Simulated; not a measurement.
# Cs2Cd2Br5Cl, r2SCAN: a self-consistent calculation at fixed positions

Program: an electronic-structure code (development build), plane waves with its own PAW datasets. The cell is a crystal's, with a point defect. It was generated, and needn't be a real material.

## Input

Lengths are in Å, energies in eV and positions fractional. Keys for the starting density, mixing and convergence are left out.

```yaml
crystal:
  lattice:
    - [3.748058, 6.497207, 0.014368]
    - [-3.753838, 6.500544, -0.025477]
    - [0.034761, -0.005595, 6.516312]
  atoms:
    - { symbol: Cs, position: [0.321287, 0.355753, 0.622828] }
    - { symbol: Cs, position: [0.653791, 0.681135, 0.099322] }
    - { symbol: Cd, position: [0.98615, 0.980001, 0.352729] }
    - { symbol: Cd, position: [0.964043, 0.080057, 0.885271] }
    - { symbol: Br, position: [0.35982, 0.804482, 0.669829] }
    - { symbol: Br, position: [0.133847, 0.181872, 0.151131] }
    - { symbol: Cl, position: [0.941895, 0.347548, 0.61795] }
    - { symbol: Br, position: [0.695244, 0.16161, 0.178724] }
    - { symbol: Br, position: [0.880204, 0.84999, 0.619399] }
    - { symbol: Br, position: [0.111834, 0.67223, 0.115514] }
kpoints:
  mp_grid: { grid: [3, 3, 3], shift: [0.0, 0.5, 0.0] }
magnetization:
  spin_polarized: false
scf:
  occupations: { method: fermi_dirac }
  lower_state_search: "off"
hamiltonian:
  pseudopotentials: { kind: paw }
  xc: r2scan
basis:
  ecutwfc: 500
```

## Result

- Free energy: -42968.0754 eV per cell, -4296.8075 eV per atom (its zero depends on the PAW datasets)
- Energy extrapolated to zero smearing: -42968.0754 eV per cell
- Valence electrons: 100
- k-points at the start of the run: 14
- Spin: not polarised

Electrons near each atom are the smooth valence density's integral over a sphere (radii in Å: Cs 1.40, Cd 1.40, Br 1.40, Cl 1.28). The spheres may overlap, only waves up to 11 Å⁻¹ are summed, and the values aren't ionic charges.

| Atom | Electrons |
|---|---|
| Cs 1 | 6.71 |
| Cs 2 | 6.68 |
| Cd 3 | 19.14 |
| Cd 4 | 18.68 |
| Br 5 | 6.12 |
| Br 6 | 6.22 |
| Cl 7 | 6.25 |
| Br 8 | 6.40 |
| Br 9 | 6.28 |
| Br 10 | 6.19 |

Long-wave Fourier components of the smooth valence density, as its integral over the cell times exp(-iG·r), in electrons:

| h k l | d, Å | Re | Im |
|---|---|---|---|
| 0 0 1 | 6.516 | 1.96 | -2.31 |
| 0 1 0 | 6.500 | 31.2 | -5.33 |
| 1 1 0 | 6.499 | 31.7 | -1.20 |
| 1 0 0 | 6.495 | 41.3 | 3.94 |
| 0 1 -1 | 4.625 | -2.90 | 2.44 |
| 1 0 1 | 4.619 | 4.25 | 1.43 |
| 1 1 -1 | 4.605 | -3.79 | -4.31 |
| 1 1 1 | 4.598 | 9.46 | -11.1 |
| 1 0 -1 | 4.581 | -2.91 | 7.44 |
| 0 1 1 | 4.579 | 5.91 | -8.83 |
| 1 2 0 | 3.753 | 27.1 | -2.32 |
| 1 -1 0 | 3.751 | 27.4 | 15.0 |
| 2 1 0 | 3.750 | 27.3 | 5.18 |
| 1 -1 1 | 3.266 | -8.87 | 1.28 |

This state isn't known to be the ground state.
